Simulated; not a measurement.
# Ti2O4, PBE +U: a self-consistent calculation at fixed positions

Program: an electronic-structure code (development build), plane waves with its own PAW datasets. The cell is strained, with displaced atoms. It was generated, and needn't be a real material.

## Input

Lengths are in Å, energies in eV and positions fractional. Keys for the starting density, mixing and convergence are left out.

```yaml
crystal:
  lattice:
    - [-1.9054851, 1.91040247, 4.8464975]
    - [1.90897709, -1.90293955, 4.84491915]
    - [1.86484969, 1.86230415, -4.84353116]
  atoms:
    - { symbol: Ti, position: [0.02277083, 0.0376288, 0.02048653] }
    - { symbol: Ti, position: [0.76361115, 0.27347121, 0.53851688] }
    - { symbol: O, position: [0.17558873, 0.16394279, 0.99794496] }
    - { symbol: O, position: [0.94351595, 0.41931072, 0.51727712] }
    - { symbol: O, position: [0.58871583, 0.09629702, 0.50869896] }
    - { symbol: O, position: [0.81541354, 0.82333594, 0.00732507] }
kpoints:
  mp_grid: { grid: [5, 5, 7], shift: [0.0, 0.0, 0.5] }
magnetization:
  spin_polarized: false
scf:
  occupations: { method: fermi_dirac }
hamiltonian:
  pseudopotentials: { kind: paw }
  xc: pbe
  hubbard:
    projectors: all-electron-ortho-atomic
    sites: [{ species: Ti, l: d, u_eff: 2.5 }]
    double_counting: amf
basis:
  ecutwfc: 420
```

## Result

- Free energy: -7269.4963 eV per cell, -1211.5827 eV per atom (its zero depends on the PAW datasets)
- Energy extrapolated to zero smearing: -7269.4963 eV per cell
- Valence electrons: 48
- k-points at the start of the run: 88
- Spin: not polarised

Electrons near each atom are the smooth valence density's integral over a sphere (radii in Å: Ti 1.40, O 0.95). The spheres may overlap, only waves up to 11 Å⁻¹ are summed, and the values aren't ionic charges.

| Atom | Electrons |
|---|---|
| Ti 1 | 13.32 |
| Ti 2 | 13.65 |
| O 3 | 6.23 |
| O 4 | 5.85 |
| O 5 | 6.09 |
| O 6 | 5.77 |

Eigenvalues of the Hubbard occupation matrices (for one spin):

- Ti 1 3d: 0.10 0.19 0.24 0.27 0.38
- Ti 2 3d: 0.14 0.22 0.23 0.25 0.37

Long-wave Fourier components of the smooth valence density, as its integral over the cell times exp(-iG·r), in electrons:

| h k l | d, Å | Re | Im |
|---|---|---|---|
| 1 1 -1 | 4.846 | -1.46 | -3.26 |
| 1 0 0 | 3.517 | 13.3 | 11.4 |
| 0 1 0 | 3.517 | 11.1 | -14.7 |
| 1 0 -1 | 3.515 | 13.1 | -12.4 |
| 0 1 -1 | 3.513 | 11.5 | 12.9 |
| 1 -1 0 | 2.697 | 0.01 | 0.55 |
| 0 0 1 | 2.639 | 0.16 | 1.29 |
| 2 1 -1 | 2.455 | -1.06 | -1.60 |
| 1 2 -1 | 2.455 | -2.40 | -5.62 |
| 2 1 -2 | 2.453 | -3.36 | -4.41 |
| 1 2 -2 | 2.452 | -0.94 | -1.47 |
| 2 2 -2 | 2.423 | 5.54 | -2.53 |
| 2 0 -1 | 2.357 | 2.37 | -0.33 |
| 0 2 -1 | 2.356 | 4.06 | -2.66 |

This state isn't known to be the ground state.
